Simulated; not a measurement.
# Al2AgTe4, PBE: a self-consistent calculation at fixed positions

Program: an electronic-structure code (development build), plane waves with its own PAW datasets. The cell is a known structure type with other elements put in, then strained and with its atoms displaced. It was generated, and needn't be a real material.

## Input

Lengths are in Å, energies in eV and positions fractional. Keys for the starting density, mixing and convergence are left out.

```yaml
crystal:
  lattice:
    - [0.041981, 5.973304, -0.004124]
    - [5.906912, 0.041981, 0.083858]
    - [2.889044, 3.011843, -6.007349]
  atoms:
    - { symbol: Al, position: [0.485369, 0.49541, 0.021257] }
    - { symbol: Ag, position: [0.994131, 0.979447, 0.996578] }
    - { symbol: Al, position: [0.779128, 0.243731, 0.47677] }
    - { symbol: Te, position: [0.403126, 0.37636, 0.754869] }
    - { symbol: Te, position: [0.602368, 0.12066, 0.261181] }
    - { symbol: Te, position: [0.88783, 0.885374, 0.727656] }
    - { symbol: Te, position: [0.122664, 0.639399, 0.226565] }
kpoints:
  mp_grid: { grid: [4, 4, 3], shift: [0.5, 0.0, 0.5] }
magnetization:
  spin_polarized: false
scf:
  occupations: { method: fermi_dirac, width: 0.0319 }
  lower_state_search: "off"
hamiltonian:
  pseudopotentials: { kind: paw }
  xc: pbe
basis:
  ecutwfc: 420
```

## Result

- Free energy: -36586.2690 eV per cell, -5226.6099 eV per atom (its zero depends on the PAW datasets)
- Energy extrapolated to zero smearing: -36586.2588 eV per cell
- Valence electrons: 89
- k-points at the start of the run: 24
- Spin: not polarised

Electrons near each atom are the smooth valence density's integral over a sphere (radii in Å: Al 1.40, Ag 1.40, Te 1.40). The spheres may overlap, only waves up to 11 Å⁻¹ are summed, and the values aren't ionic charges.

| Atom | Electrons |
|---|---|
| Al 1 | 2.27 |
| Ag 2 | 18.32 |
| Al 3 | 2.22 |
| Te 4 | 14.19 |
| Te 5 | 14.24 |
| Te 6 | 14.22 |
| Te 7 | 14.36 |

Long-wave Fourier components of the smooth valence density, as its integral over the cell times exp(-iG·r), in electrons:

| h k l | d, Å | Re | Im |
|---|---|---|---|
| 0 0 1 | 6.045 | 16.5 | -0.08 |
| 0 1 0 | 5.366 | 16.3 | 0.89 |
| 1 0 1 | 5.359 | 13.0 | -3.69 |
| 1 0 0 | 5.351 | 13.2 | 1.81 |
| 0 1 1 | 5.247 | 12.3 | 4.06 |
| 1 1 1 | 4.229 | 15.1 | 7.50 |
| 1 -1 0 | 4.170 | 15.0 | -5.81 |
| 1 1 0 | 3.497 | 17.9 | 44.3 |
| 1 -1 1 | 3.467 | 13.0 | 40.5 |
| 1 1 2 | 3.435 | 16.4 | -38.3 |
| 1 -1 -1 | 3.399 | 13.5 | -42.9 |
| 0 1 -1 | 3.374 | 8.85 | 3.05 |
| 1 0 2 | 3.344 | 14.0 | -3.98 |
| 1 0 -1 | 3.338 | 14.6 | -3.35 |

This state isn't known to be the ground state.
